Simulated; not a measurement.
# Pt, PBE: a self-consistent calculation at fixed positions

Program: an electronic-structure code (development build), plane waves with its own PAW datasets. The system is an isolated atom, molecule or cluster in a periodic box.

## Input

Lengths are in Å, energies in eV and positions fractional. Keys for the starting density, mixing and convergence are left out.

```yaml
crystal:
  lattice:
    - [9.686367, 0.0, 0.0]
    - [0.0, 9.686367, 0.0]
    - [0.0, 0.0, 9.686367]
  atoms:
    - { symbol: Pt, position: [0.5, 0.5, 0.5], spin: 2.0 }
kpoints:
  mp_grid: { grid: [1, 1, 1], shift: [0.0, 0.0, 0.0] }
magnetization:
  spin_polarized: true
scf:
  occupations: { method: gaussian, width: 0.0249 }
hamiltonian:
  pseudopotentials: { kind: paw }
  xc: pbe
basis:
  ecutwfc: 420
```

## Result

- Free energy: -12517.4896 eV per cell, -12517.4896 eV per atom (its zero depends on the PAW datasets)
- Energy extrapolated to zero smearing: -12517.4825 eV per cell
- Valence electrons: 18
- k-points at the start of the run: 1 (the crystal's symmetry wasn't imposed)
- Spin: collinear
- Total spin moment of the cell: about 2.0 μB

Electrons near each atom are the smooth valence density's integral over a sphere (radii in Å: Pt 1.40). The spheres may overlap, only waves up to 11 Å⁻¹ are summed, and the values aren't ionic charges. The spin moments are the program's own, from other spheres that don't overlap.

| Atom | Electrons | Spin moment, μB |
|---|---|---|
| Pt 1 | 16.45 | 2.00 |

Long-wave Fourier components of the smooth valence density, as its integral over the cell times exp(-iG·r), in electrons:

| h k l | d, Å | Re | Im |
|---|---|---|---|
| 0 0 1 | 9.686 | -17.0 | 0.00 |
| 0 1 0 | 9.686 | -17.0 | 0.00 |
| 1 0 0 | 9.686 | -17.0 | 0.00 |
| 0 1 1 | 6.849 | 16.2 | 0.00 |
| 0 1 -1 | 6.849 | 16.2 | 0.00 |
| 1 0 1 | 6.849 | 16.2 | 0.00 |
| 1 0 -1 | 6.849 | 16.2 | 0.00 |
| 1 1 0 | 6.849 | 16.2 | 0.00 |
| 1 -1 0 | 6.849 | 16.2 | 0.00 |
| 1 1 1 | 5.592 | -15.3 | 0.00 |
| 1 1 -1 | 5.592 | -15.3 | 0.00 |
| 1 -1 1 | 5.592 | -15.3 | 0.00 |
| 1 -1 -1 | 5.592 | -15.3 | 0.00 |
| 0 0 2 | 4.843 | 14.6 | 0.00 |

This state isn't known to be the ground state.
